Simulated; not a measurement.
# K4O5Cs2Ni2, PBEsol: a self-consistent calculation at fixed positions

Program: an electronic-structure code (development build), plane waves with its own PAW datasets. The cell is a known structure type with other elements put in, then strained and with its atoms displaced. It was generated, and needn't be a real material.

## Input

Lengths are in Å, energies in eV and positions fractional. Keys for the starting density, mixing and convergence are left out.

```yaml
crystal:
  lattice:
    - [3.575071, 5.756107, -0.00849]
    - [3.582663, -5.760824, 0.003381]
    - [0.222495, 0.007149, -7.066923]
  atoms:
    - { symbol: K, position: [0.758508, 0.192668, 0.005322] }
    - { symbol: K, position: [0.21836, 0.798646, 0.996231] }
    - { symbol: O, position: [0.528094, 0.835313, 0.798013] }
    - { symbol: O, position: [0.13393, 0.420895, 0.20696] }
    - { symbol: O, position: [0.442325, 0.153997, 0.232821] }
    - { symbol: O, position: [0.871254, 0.554834, 0.779888] }
    - { symbol: Cs, position: [0.289788, 0.294797, 0.788468] }
    - { symbol: Cs, position: [0.646705, 0.67901, 0.205318] }
    - { symbol: Ni, position: [0.19855, 0.174672, 0.309567] }
    - { symbol: Ni, position: [0.784036, 0.76309, 0.672062] }
    - { symbol: O, position: [0.989982, 0.018663, 0.501843] }
    - { symbol: K, position: [0.244626, 0.706277, 0.509336] }
    - { symbol: K, position: [0.768845, 0.244091, 0.466511] }
kpoints:
  mp_grid: { grid: [3, 3, 3], shift: [0.5, 0.5, 0.0] }
magnetization:
  spin_polarized: false
scf:
  occupations: { method: methfessel_paxton, width: 0.0314 }
  lower_state_search: "off"
hamiltonian:
  pseudopotentials: { kind: paw }
  xc: pbesol
basis:
  ecutwfc: 420
```

## Result

- Free energy: -31649.2431 eV per cell, -2434.5572 eV per atom (its zero depends on the PAW datasets)
- Energy extrapolated to zero smearing: -31649.2438 eV per cell
- Valence electrons: 120
- k-points at the start of the run: 14
- Spin: not polarised

Electrons near each atom are the smooth valence density's integral over a sphere (radii in Å: K 1.40, O 0.95, Cs 1.40, Ni 1.38). The spheres may overlap, only waves up to 11 Å⁻¹ are summed, and the values aren't ionic charges.

| Atom | Electrons |
|---|---|
| K 1 | 7.90 |
| K 2 | 7.91 |
| O 3 | 5.46 |
| O 4 | 5.47 |
| O 5 | 5.56 |
| O 6 | 5.49 |
| Cs 7 | 6.69 |
| Cs 8 | 6.69 |
| Ni 9 | 18.03 |
| Ni 10 | 17.49 |
| O 11 | 5.52 |
| K 12 | 7.86 |
| K 13 | 7.88 |

Long-wave Fourier components of the smooth valence density, as its integral over the cell times exp(-iG·r), in electrons:

| h k l | d, Å | Re | Im |
|---|---|---|---|
| 0 0 1 | 7.067 | -11.0 | -1.98 |
| 0 1 0 | 6.081 | 8.72 | 0.02 |
| 1 0 0 | 6.073 | 8.61 | -1.33 |
| 1 -1 0 | 5.758 | 16.1 | 0.41 |
| 1 0 1 | 4.672 | -36.7 | -2.07 |
| 0 1 1 | 4.670 | -37.5 | -6.39 |
| 0 1 -1 | 4.551 | 28.0 | 5.01 |
| 1 0 -1 | 4.543 | 17.1 | -2.35 |
| 1 -1 1 | 4.469 | -15.5 | -1.42 |
| 1 -1 -1 | 4.460 | -16.7 | 0.50 |
| 1 1 0 | 3.577 | -18.4 | -7.04 |
| 0 0 2 | 3.533 | -15.9 | 0.03 |
| 1 -2 0 | 3.385 | 9.32 | -1.86 |
| 2 -1 0 | 3.381 | 6.86 | -1.75 |

This state isn't known to be the ground state.
